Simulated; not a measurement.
# NH3, HSE06: a self-consistent calculation at fixed positions

Program: an electronic-structure code (development build), plane waves with its own PAW datasets. The system is an isolated atom, molecule or cluster in a periodic box.

## Input

Lengths are in Å, energies in eV and positions fractional. Keys for the starting density, mixing and convergence are left out.

```yaml
crystal:
  lattice:
    - [9.401109, 0.0, 0.0]
    - [0.0, 8.813994, 0.0]
    - [0.0, 0.0, 9.462253]
  atoms:
    - { symbol: "N", position: [0.459366091, 0.476538307, 0.519750611] }
    - { symbol: H, position: [0.426376835, 0.545221504, 0.42362166] }
    - { symbol: H, position: [0.573623165, 0.454778496, 0.486022501] }
    - { symbol: H, position: [0.438960082, 0.500537153, 0.57637834] }
kpoints:
  mp_grid: { grid: [1, 1, 1], shift: [0, 0, 0] }
magnetization:
  spin_polarized: false
scf:
  occupations: { method: fermi_dirac }
hamiltonian:
  pseudopotentials: { kind: paw }
  xc: hse06
basis:
  ecutwfc: 420
```

## Result

- Free energy: -421.7497 eV per cell, -105.4374 eV per atom (its zero depends on the PAW datasets)
- Valence electrons: 8
- k-points at the start of the run: 1
- Spin: not polarised

Electrons near each atom are the smooth valence density's integral over a sphere (radii in Å: N 1.02, H 0.66). The spheres may overlap, only waves up to 11 Å⁻¹ are summed, and the values aren't ionic charges.

| Atom | Electrons |
|---|---|
| N 1 | 5.64 |
| H 2 | 0.77 |
| H 3 | 0.76 |
| H 4 | 2.12 |

Long-wave Fourier components of the smooth valence density, as its integral over the cell times exp(-iG·r), in electrons:

| h k l | d, Å | Re | Im |
|---|---|---|---|
| 0 0 1 | 9.462 | -7.47 | 0.57 |
| 1 0 0 | 9.401 | -7.26 | -1.66 |
| 0 1 0 | 8.814 | -7.42 | -0.82 |
| 1 0 1 | 6.669 | 6.92 | 0.97 |
| 1 0 -1 | 6.669 | 6.65 | 2.07 |
| 0 1 1 | 6.449 | 7.09 | 0.24 |
| 0 1 -1 | 6.449 | 6.78 | 1.35 |
| 1 1 0 | 6.430 | 6.67 | 2.29 |
| 1 -1 0 | 6.430 | 6.83 | 0.80 |
| 1 1 1 | 5.318 | -6.50 | -1.68 |
| 1 1 -1 | 5.318 | -5.96 | -2.61 |
| 1 -1 1 | 5.318 | -6.38 | -0.11 |
| 1 -1 -1 | 5.318 | -6.40 | -1.29 |
| 0 0 2 | 4.731 | 6.08 | -1.02 |

This state isn't known to be the ground state.
